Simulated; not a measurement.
# Yb4Rh4Al4, PBE: a self-consistent calculation at fixed positions

Program: an electronic-structure code (development build), plane waves with its own PAW datasets. The cell is strained, with displaced atoms. It was generated, and needn't be a real material.

## Input

Lengths are in Å, energies in eV and positions fractional. Keys for the starting density, mixing and convergence are left out.

```yaml
crystal:
  lattice:
    - [6.791223, 0.004957, 0.131419]
    - [0.003025, 4.159712, 0.001186]
    - [0.153422, 0.002269, 7.85749]
  atoms:
    - { symbol: Yb, position: [0.067361, 0.237811, 0.671596] }
    - { symbol: Yb, position: [0.471944, 0.762626, 0.196828] }
    - { symbol: Yb, position: [0.56027, 0.226321, 0.808884] }
    - { symbol: Yb, position: [0.99273, 0.723192, 0.316905] }
    - { symbol: Rh, position: [0.279073, 0.257244, 0.372498] }
    - { symbol: Rh, position: [0.252489, 0.749907, 0.859233] }
    - { symbol: Rh, position: [0.775175, 0.233102, 0.135669] }
    - { symbol: Rh, position: [0.721026, 0.770243, 0.629324] }
    - { symbol: Al, position: [0.13378, 0.281133, 0.068184] }
    - { symbol: Al, position: [0.365379, 0.741915, 0.548483] }
    - { symbol: Al, position: [0.618242, 0.265113, 0.42532] }
    - { symbol: Al, position: [0.860411, 0.798673, 0.941722] }
kpoints:
  mp_grid: { grid: [3, 4, 3], shift: [0.5, 0.5, 0.0] }
magnetization:
  spin_polarized: false
scf:
  occupations: { method: fermi_dirac }
  lower_state_search: "off"
hamiltonian:
  pseudopotentials: { kind: paw }
  xc: pbe
basis:
  ecutwfc: 420
```

## Result

- Free energy: -82949.6326 eV per cell, -6912.4694 eV per atom (its zero depends on the PAW datasets)
- Energy extrapolated to zero smearing: -82949.3580 eV per cell
- Valence electrons: 176
- k-points at the start of the run: 18
- Spin: not polarised

Electrons near each atom are the smooth valence density's integral over a sphere (radii in Å: Yb 1.40, Rh 1.40, Al 1.40). The spheres may overlap, only waves up to 11 Å⁻¹ are summed, and the values aren't ionic charges.

| Atom | Electrons |
|---|---|
| Yb 1 | 22.18 |
| Yb 2 | 22.22 |
| Yb 3 | 22.23 |
| Yb 4 | 22.18 |
| Rh 5 | 16.63 |
| Rh 6 | 16.34 |
| Rh 7 | 16.48 |
| Rh 8 | 16.40 |
| Al 9 | 2.25 |
| Al 10 | 2.47 |
| Al 11 | 2.44 |
| Al 12 | 2.24 |

Long-wave Fourier components of the smooth valence density, as its integral over the cell times exp(-iG·r), in electrons:

| h k l | d, Å | Re | Im |
|---|---|---|---|
| 0 0 1 | 7.853 | -5.76 | -1.04 |
| 1 0 0 | 6.787 | -3.71 | -4.04 |
| 1 0 1 | 5.237 | -22.4 | 3.17 |
| 1 0 -1 | 5.039 | -20.6 | 8.47 |
| 0 1 0 | 4.160 | 5.09 | -0.07 |
| 0 0 2 | 3.926 | -53.8 | -0.58 |
| 0 1 1 | 3.677 | 30.6 | 6.50 |
| 0 1 -1 | 3.675 | -25.7 | -5.46 |
| 1 1 0 | 3.549 | -3.62 | 1.96 |
| 1 -1 0 | 3.544 | -7.26 | 5.60 |
| 1 0 2 | 3.458 | 37.2 | -1.45 |
| 2 0 0 | 3.394 | 13.0 | -13.5 |
| 1 0 -2 | 3.343 | -26.6 | 4.31 |
| 1 1 1 | 3.260 | 34.6 | -0.13 |

This state isn't known to be the ground state.
